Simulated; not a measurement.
# Cu6Ge2, HSE06: a self-consistent calculation at fixed positions

Program: an electronic-structure code (development build), plane waves with its own PAW datasets. The cell is a known structure type with other elements put in, at an estimated volume. It was generated, and needn't be a real material.

## Input

Lengths are in Å, energies in eV and positions fractional. Keys for the starting density, mixing and convergence are left out.

```yaml
crystal:
  lattice:
    - [5.290697, 0.0, 0.0]
    - [0.0, 4.163171, 0.0]
    - [0.0, 0.0, 4.567924]
  atoms:
    - { symbol: Cu, position: [0.0, 0.5, 0.667] }
    - { symbol: Cu, position: [0.5, 0.0, 0.333] }
    - { symbol: Ge, position: [0.0, 0.0, 0.333] }
    - { symbol: Ge, position: [0.5, 0.5, 0.667] }
    - { symbol: Cu, position: [0.25, 0.0, 0.833] }
    - { symbol: Cu, position: [0.75, 0.0, 0.833] }
    - { symbol: Cu, position: [0.75, 0.5, 0.167] }
    - { symbol: Cu, position: [0.25, 0.5, 0.167] }
kpoints:
  mp_grid: { grid: [2, 3, 3], shift: [0, 0, 0] }
magnetization:
  spin_polarized: false
scf:
  occupations: { method: fermi_dirac }
hamiltonian:
  pseudopotentials: { kind: paw }
  xc: hse06
basis:
  ecutwfc: 420
```

## Result

The hybrid ran on the mesh above. Its free energy and density were then corrected to a 4×4×4 mesh, by adding the change that a PBE run showed between the two meshes.

- Free energy: -48337.1372 eV per cell, -6042.1422 eV per atom (its zero depends on the PAW datasets)
- Valence electrons: 142
- k-points at the start of the run: 8
- Spin: not polarised

Electrons near each atom are the smooth valence density's integral over a sphere (radii in Å: Cu 1.40, Ge 1.40). The spheres may overlap, only waves up to 11 Å⁻¹ are summed, and the values aren't ionic charges.

| Atom | Electrons |
|---|---|
| Cu 1 | 18.89 |
| Cu 2 | 18.89 |
| Ge 3 | 13.21 |
| Ge 4 | 13.21 |
| Cu 5 | 18.89 |
| Cu 6 | 18.89 |
| Cu 7 | 18.89 |
| Cu 8 | 18.89 |

Long-wave Fourier components of the smooth valence density, as its integral over the cell times exp(-iG·r), in electrons:

| h k l | d, Å | Re | Im |
|---|---|---|---|
| 0 0 1 | 4.568 | 5.16 | 0.00 |
| 1 0 1 | 3.458 | 0.00 | 8.82 |
| 1 0 -1 | 3.458 | 0.00 | -8.82 |
| 1 1 0 | 3.272 | -10.1 | 0.00 |
| 1 -1 0 | 3.272 | -10.1 | 0.00 |
| 0 1 1 | 3.077 | 0.00 | 8.66 |
| 0 1 -1 | 3.077 | 0.00 | -8.66 |
| 1 1 1 | 2.660 | 4.80 | 0.00 |
| 1 1 -1 | 2.660 | 4.80 | 0.00 |
| 1 -1 1 | 2.660 | 4.80 | 0.00 |
| 1 -1 -1 | 2.660 | 4.80 | 0.00 |
| 2 0 0 | 2.645 | -9.61 | 0.00 |
| 2 0 1 | 2.289 | -45.7 | 0.00 |
| 2 0 -1 | 2.289 | -45.7 | 0.00 |

This state isn't known to be the ground state.
